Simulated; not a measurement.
# PbCs2Fe6, r2SCAN with spin-orbit coupling: a self-consistent calculation at fixed positions

Program: an electronic-structure code (development build), plane waves with its own PAW datasets. The cell is a known structure type with other elements put in, at an estimated volume. It was generated, and needn't be a real material.

## Input

Lengths are in Å, energies in eV and positions fractional. Keys for the starting density, mixing and convergence are left out.

```yaml
crystal:
  lattice:
    - [0.0, 4.546404, 4.546404]
    - [4.546404, 0.0, 4.546404]
    - [4.546404, 4.546404, 0.0]
  atoms:
    - { symbol: Pb, position: [0.0, 0.0, 0.0] }
    - { symbol: Cs, position: [0.25, 0.25, 0.25] }
    - { symbol: Cs, position: [0.75, 0.75, 0.75] }
    - { symbol: Fe, position: [0.76, 0.24, 0.24] }
    - { symbol: Fe, position: [0.24, 0.76, 0.24] }
    - { symbol: Fe, position: [0.24, 0.76, 0.76] }
    - { symbol: Fe, position: [0.76, 0.24, 0.76] }
    - { symbol: Fe, position: [0.24, 0.24, 0.76] }
    - { symbol: Fe, position: [0.76, 0.76, 0.24] }
kpoints:
  mp_grid: { grid: [4, 4, 4], shift: [0.0, 0.0, 0.0] }
magnetization:
  noncollinear: true
  spin_orbit: true
scf:
  occupations: { method: cold, width: 0.1698 }
hamiltonian:
  pseudopotentials: { kind: paw_fr }
  xc: r2scan
basis:
  ecutwfc: 500
```

## Result

- Free energy: -50110.1013 eV per cell, -5567.7890 eV per atom (its zero depends on the PAW datasets)
- Energy extrapolated to zero smearing: -50110.1542 eV per cell
- Valence electrons: 128
- k-points at the start of the run: 8
- Spin: spinor wavefunctions, with every site's spin moment under 0.01 μB

Electrons near each atom are the smooth valence density's integral over a sphere (radii in Å: Pb 1.40, Cs 1.40, Fe 1.40). The spheres may overlap, only waves up to 11 Å⁻¹ are summed, and the values aren't ionic charges.

| Atom | Electrons |
|---|---|
| Pb 1 | 13.63 |
| Cs 2 | 6.79 |
| Cs 3 | 6.79 |
| Fe 4 | 15.60 |
| Fe 5 | 15.60 |
| Fe 6 | 15.60 |
| Fe 7 | 15.60 |
| Fe 8 | 15.60 |
| Fe 9 | 15.60 |

Long-wave Fourier components of the smooth valence density, as its integral over the cell times exp(-iG·r), in electrons:

| h k l | d, Å | Re | Im |
|---|---|---|---|
| 0 0 1 | 5.250 | 16.5 | 0.00 |
| 0 1 0 | 5.250 | 16.5 | 0.00 |
| 1 0 0 | 5.250 | 16.5 | 0.00 |
| 1 1 1 | 5.250 | 16.5 | 0.00 |
| 0 1 1 | 4.546 | 27.2 | 0.00 |
| 1 0 1 | 4.546 | 27.2 | 0.00 |
| 1 1 0 | 4.546 | 27.2 | 0.00 |
| 0 1 -1 | 3.215 | -8.52 | 0.00 |
| 1 0 -1 | 3.215 | -8.52 | 0.00 |
| 1 1 2 | 3.215 | -8.52 | 0.00 |
| 1 -1 0 | 3.215 | -8.52 | 0.00 |
| 1 2 1 | 3.215 | -8.52 | 0.00 |
| 2 1 1 | 3.215 | -8.52 | 0.00 |
| 0 1 2 | 2.742 | 5.27 | 0.00 |

A later search on this cell and these settings reached a lower state, so the state above isn't the ground state.
